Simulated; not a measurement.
# Sb2Ga2Se3, r2SCAN: a self-consistent calculation at fixed positions

Program: an electronic-structure code (development build), plane waves with its own PAW datasets. The cell is a crystal's, with a point defect. It was generated, and needn't be a real material.

## Input

Lengths are in Å, energies in eV and positions fractional. Keys for the starting density, mixing and convergence are left out.

```yaml
crystal:
  lattice:
    - [0.094416, -0.08, 6.341113]
    - [4.108798, -4.169794, 3.279998]
    - [3.964298, 4.11971, -3.161511]
  atoms:
    - { symbol: Sb, position: [0.23915, 0.004147, 0.003987] }
    - { symbol: Sb, position: [0.702709, 0.020853, 0.991156] }
    - { symbol: Ga, position: [0.749801, 0.502388, 0.476331] }
    - { symbol: Ga, position: [0.236528, 0.481391, 0.477925] }
    - { symbol: Se, position: [0.687209, 0.484761, 0.81505] }
    - { symbol: Se, position: [0.120583, 0.170064, 0.474994] }
    - { symbol: Se, position: [0.332736, 0.463736, 0.181844] }
kpoints:
  mp_grid: { grid: [4, 3, 3], shift: [0.0, 0.5, 0.0] }
magnetization:
  spin_polarized: false
scf:
  occupations: { method: fermi_dirac, width: 0.0451 }
  lower_state_search: "off"
hamiltonian:
  pseudopotentials: { kind: paw }
  xc: r2scan
basis:
  ecutwfc: 500
```

## Result

- Free energy: -37011.6436 eV per cell, -5287.3777 eV per atom (its zero depends on the PAW datasets)
- Energy extrapolated to zero smearing: -37011.6335 eV per cell
- Valence electrons: 104
- k-points at the start of the run: 19
- Spin: not polarised

Electrons near each atom are the smooth valence density's integral over a sphere (radii in Å: Sb 1.40, Ga 1.40, Se 1.40). The spheres may overlap, only waves up to 11 Å⁻¹ are summed, and the values aren't ionic charges.

| Atom | Electrons |
|---|---|
| Sb 1 | 12.78 |
| Sb 2 | 12.81 |
| Ga 3 | 12.05 |
| Ga 4 | 11.99 |
| Se 5 | 14.92 |
| Se 6 | 15.03 |
| Se 7 | 15.08 |

Long-wave Fourier components of the smooth valence density, as its integral over the cell times exp(-iG·r), in electrons:

| h k l | d, Å | Re | Im |
|---|---|---|---|
| 0 1 0 | 5.788 | -19.0 | -20.1 |
| 0 0 1 | 5.721 | -0.07 | -4.99 |
| 1 1 -1 | 5.077 | -11.4 | 10.7 |
| 1 1 0 | 5.057 | 3.09 | -12.6 |
| 1 0 0 | 4.957 | -3.88 | -9.02 |
| 1 0 -1 | 4.915 | 6.31 | 9.32 |
| 0 1 -1 | 4.104 | 29.1 | 6.73 |
| 0 1 1 | 4.035 | 22.3 | 10.6 |
| 1 2 -1 | 3.229 | 24.9 | 5.19 |
| 1 2 0 | 3.207 | -15.0 | -4.21 |
| 2 1 -1 | 3.169 | -3.77 | 0.25 |
| 1 1 -2 | 3.169 | -29.0 | -10.7 |
| 1 1 1 | 3.154 | 23.4 | 13.9 |
| 1 0 1 | 3.145 | -35.1 | 6.81 |

This state isn't known to be the ground state.
